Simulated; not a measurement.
# Re2B4, a composed functional: a self-consistent calculation at fixed positions

Program: an electronic-structure code (development build), plane waves with its own PAW datasets. The cell matches entry 2310090 of the Crystallography Open Database, at 0.989 times its volume per atom.

## Input

Lengths are in Å, energies in eV and positions fractional. Keys for the starting density, mixing and convergence are left out.

```yaml
crystal:
  lattice:
    - [1.444659, 2.50222, 0.0]
    - [-1.444659, 2.50222, 0.0]
    - [0.0, 0.0, 7.450457]
  atoms:
    - { symbol: Re, position: [0.3333, 0.3334, 0.25] }
    - { symbol: Re, position: [0.6666, 0.6667, 0.75] }
    - { symbol: B, position: [0.3333, 0.3334, 0.548] }
    - { symbol: B, position: [0.6666, 0.6667, 0.048] }
    - { symbol: B, position: [0.3333, 0.3334, 0.952] }
    - { symbol: B, position: [0.6667, 0.6667, 0.452] }
kpoints:
  mp_grid: { grid: [4, 4, 1], shift: [0, 0, 0] }
magnetization:
  spin_polarized: false
scf:
  occupations: { method: cold, width: 0.0546 }
hamiltonian:
  pseudopotentials: { kind: paw }
  xc:
    exchange: pbe
    correlation: pbe
    exx: { coeff: 0.39, omega: 0.301 }
basis:
  ecutwfc: 420
```

## Result

The hybrid ran on the mesh above. Its free energy and density were then corrected to a 7×7×3 mesh, by adding the change that a PBE run showed between the two meshes.

- Free energy: -22366.9709 eV per cell, -3727.8285 eV per atom (its zero depends on the PAW datasets)
- Valence electrons: 42
- k-points at the start of the run: 10
- Spin: not polarised

Electrons near each atom are the smooth valence density's integral over a sphere (radii in Å: Re 1.40, B 1.15). The spheres may overlap, only waves up to 11 Å⁻¹ are summed, and the values aren't ionic charges.

| Atom | Electrons |
|---|---|
| Re 1 | 14.25 |
| Re 2 | 14.25 |
| B 3 | 3.49 |
| B 4 | 3.49 |
| B 5 | 3.49 |
| B 6 | 3.49 |

Long-wave Fourier components of the smooth valence density, as its integral over the cell times exp(-iG·r), in electrons:

| h k l | d, Å | Re | Im |
|---|---|---|---|
| 0 0 2 | 3.725 | -13.9 | 0.00 |
| 0 1 0 | 2.502 | -8.56 | 0.00 |
| 1 0 0 | 2.502 | -8.56 | 0.00 |
| 1 1 0 | 2.502 | -8.55 | 0.00 |
| 0 1 1 | 2.372 | -9.60 | 0.00 |
| 0 1 -1 | 2.372 | 9.60 | 0.00 |
| 1 0 1 | 2.372 | -9.60 | 0.00 |
| 1 0 -1 | 2.372 | 9.60 | 0.00 |
| 1 1 1 | 2.372 | 9.58 | 0.00 |
| 1 1 -1 | 2.372 | -9.59 | 0.00 |
| 0 1 2 | 2.077 | 3.82 | 0.00 |
| 0 1 -2 | 2.077 | 3.82 | 0.00 |
| 1 0 2 | 2.077 | 3.82 | 0.00 |
| 1 0 -2 | 2.077 | 3.82 | 0.00 |

This state isn't known to be the ground state.
